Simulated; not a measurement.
# Ni4Ge2O8, PBE +U: a self-consistent calculation at fixed positions

Program: an electronic-structure code (development build), plane waves with its own PAW datasets. The cell is a known structure type with other elements put in, at an estimated volume. It was generated, and needn't be a real material.

## Input

Lengths are in Å, energies in eV and positions fractional. Keys for the starting density, mixing and convergence are left out.

```yaml
crystal:
  lattice:
    - [0.0, 4.10767465, 4.10767465]
    - [4.10767465, 0.0, 4.10767465]
    - [4.10767465, 4.10767465, 0.0]
  atoms:
    - { symbol: Ni, position: [0.5, 0.5, 0.5] }
    - { symbol: Ni, position: [0.0, 0.5, 0.5] }
    - { symbol: Ni, position: [0.5, 0.5, 0.0] }
    - { symbol: Ni, position: [0.5, 0.0, 0.5] }
    - { symbol: Ge, position: [0.125, 0.125, 0.125] }
    - { symbol: Ge, position: [0.875, 0.875, 0.875] }
    - { symbol: O, position: [0.2435, 0.2435, 0.2435] }
    - { symbol: O, position: [0.2305, 0.7565, 0.7565] }
    - { symbol: O, position: [0.2435, 0.2435, 0.7695] }
    - { symbol: O, position: [0.7565, 0.2305, 0.7565] }
    - { symbol: O, position: [0.7695, 0.2435, 0.2435] }
    - { symbol: O, position: [0.7565, 0.7565, 0.7565] }
    - { symbol: O, position: [0.2435, 0.7695, 0.2435] }
    - { symbol: O, position: [0.7565, 0.7565, 0.2305] }
kpoints:
  mp_grid: { grid: [4, 4, 4], shift: [0.0, 0.0, 0.0] }
magnetization:
  spin_polarized: true
scf:
  occupations: { method: fermi_dirac, width: 0.0461 }
hamiltonian:
  pseudopotentials: { kind: paw }
  xc: pbe
  hubbard:
    projectors: all-electron-ortho-atomic
    sites: [{ species: Ni, l: d, u_eff: 5.22 }]
basis:
  ecutwfc: 420
```

## Result

- Free energy: -36478.4608 eV per cell, -2605.6043 eV per atom (its zero depends on the PAW datasets)
- Energy extrapolated to zero smearing: -36478.4608 eV per cell
- Valence electrons: 148
- k-points at the start of the run: 36 (the crystal's symmetry wasn't imposed)
- Spin: collinear
- Total spin moment of the cell: about 8.0 μB

Electrons near each atom are the smooth valence density's integral over a sphere (radii in Å: Ni 1.38, Ge 1.40, O 0.95). The spheres may overlap, only waves up to 11 Å⁻¹ are summed, and the values aren't ionic charges. The spin moments are the program's own, from other spheres that don't overlap.

| Atom | Electrons | Spin moment, μB |
|---|---|---|
| Ni 1 | 17.48 | 1.70 |
| Ni 2 | 17.48 | 1.70 |
| Ni 3 | 17.48 | 1.70 |
| Ni 4 | 17.48 | 1.70 |
| Ge 5 | 15.92 | 0.01 |
| Ge 6 | 15.92 | 0.01 |
| O 7 | 5.84 | 0.10 |
| O 8 | 5.84 | 0.10 |
| O 9 | 5.84 | 0.10 |
| O 10 | 5.84 | 0.10 |
| O 11 | 5.84 | 0.10 |
| O 12 | 5.84 | 0.10 |
| O 13 | 5.84 | 0.10 |
| O 14 | 5.84 | 0.10 |

Long-wave Fourier components of the smooth valence density, as its integral over the cell times exp(-iG·r), in electrons:

| h k l | d, Å | Re | Im |
|---|---|---|---|
| 0 0 1 | 4.743 | -12.4 | 0.00 |
| 0 1 0 | 4.743 | -12.4 | 0.00 |
| 1 0 0 | 4.743 | -12.4 | 0.00 |
| 1 1 1 | 4.743 | 12.4 | 0.00 |
| 0 1 -1 | 2.905 | 18.8 | 0.00 |
| 1 0 -1 | 2.905 | 18.8 | 0.00 |
| 1 1 2 | 2.905 | -18.8 | 0.00 |
| 1 -1 0 | 2.905 | 18.8 | 0.00 |
| 1 2 1 | 2.905 | -18.8 | 0.00 |
| 2 1 1 | 2.905 | -18.8 | 0.00 |
| 0 1 2 | 2.477 | -37.0 | 0.00 |
| 0 2 1 | 2.477 | -37.0 | 0.00 |
| 1 0 2 | 2.477 | -37.0 | 0.00 |
| 1 1 -1 | 2.477 | 37.0 | 0.00 |

This state isn't known to be the ground state.
